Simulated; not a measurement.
# ClBi2O4Yb, r2SCAN: a self-consistent calculation at fixed positions

Program: an electronic-structure code (development build), plane waves with its own PAW datasets. The cell is a known structure type with other elements put in, then strained and with its atoms displaced. It was generated, and needn't be a real material.

## Input

Lengths are in Å, energies in eV and positions fractional. Keys for the starting density, mixing and convergence are left out.

```yaml
crystal:
  lattice:
    - [3.864905, 0.029893, -0.112076]
    - [0.029893, 3.493133, -0.017625]
    - [-0.265856, -0.041808, 8.922342]
  atoms:
    - { symbol: Cl, position: [0.027738, 0.97989, 0.501185] }
    - { symbol: Bi, position: [0.482633, 0.500576, 0.706589] }
    - { symbol: Bi, position: [0.517022, 0.529704, 0.256436] }
    - { symbol: O, position: [0.474294, 0.974266, 0.852097] }
    - { symbol: O, position: [0.962438, 0.52571, 0.843158] }
    - { symbol: O, position: [0.496629, 0.002032, 0.141859] }
    - { symbol: O, position: [0.013568, 0.558058, 0.148763] }
    - { symbol: Yb, position: [0.970522, 0.98426, 0.991736] }
kpoints:
  mp_grid: { grid: [5, 5, 2], shift: [0.0, 0.5, 0.5] }
magnetization:
  spin_polarized: false
scf:
  occupations: { method: fermi_dirac }
  lower_state_search: standard
hamiltonian:
  pseudopotentials: { kind: paw }
  xc: r2scan
basis:
  ecutwfc: 500
```

## Result

- Free energy: -41989.7866 eV per cell, -5248.7233 eV per atom (its zero depends on the PAW datasets)
- Energy extrapolated to zero smearing: -41989.6791 eV per cell
- Valence electrons: 85
- k-points at the start of the run: 25
- Spin: not polarised

Electrons near each atom are the smooth valence density's integral over a sphere (radii in Å: Cl 1.28, Bi 1.40, O 0.95, Yb 1.40). The spheres may overlap, only waves up to 11 Å⁻¹ are summed, and the values aren't ionic charges.

| Atom | Electrons |
|---|---|
| Cl 1 | 6.25 |
| Bi 2 | 12.80 |
| Bi 3 | 13.13 |
| O 4 | 5.79 |
| O 5 | 5.80 |
| O 6 | 5.91 |
| O 7 | 5.86 |
| Yb 8 | 22.41 |

Long-wave Fourier components of the smooth valence density, as its integral over the cell times exp(-iG·r), in electrons:

| h k l | d, Å | Re | Im |
|---|---|---|---|
| 0 0 1 | 8.911 | 25.8 | 1.04 |
| 0 0 2 | 4.455 | -1.38 | -2.92 |
| 1 0 0 | 3.860 | 3.50 | 2.42 |
| 1 0 -1 | 3.620 | 14.9 | 2.88 |
| 0 1 0 | 3.493 | 4.35 | 7.23 |
| 1 0 1 | 3.468 | 16.7 | 5.34 |
| 0 1 -1 | 3.262 | 15.0 | 2.16 |
| 0 1 1 | 3.242 | 18.0 | 3.80 |
| 1 0 -2 | 3.006 | 34.8 | -2.66 |
| 0 0 3 | 2.970 | 2.27 | 3.93 |
| 1 0 2 | 2.836 | 29.9 | 6.76 |
| 0 1 -2 | 2.761 | 32.5 | -4.75 |
| 0 1 2 | 2.737 | 31.9 | 4.07 |
| 1 1 0 | 2.610 | 14.4 | 2.99 |

This state isn't known to be the ground state.
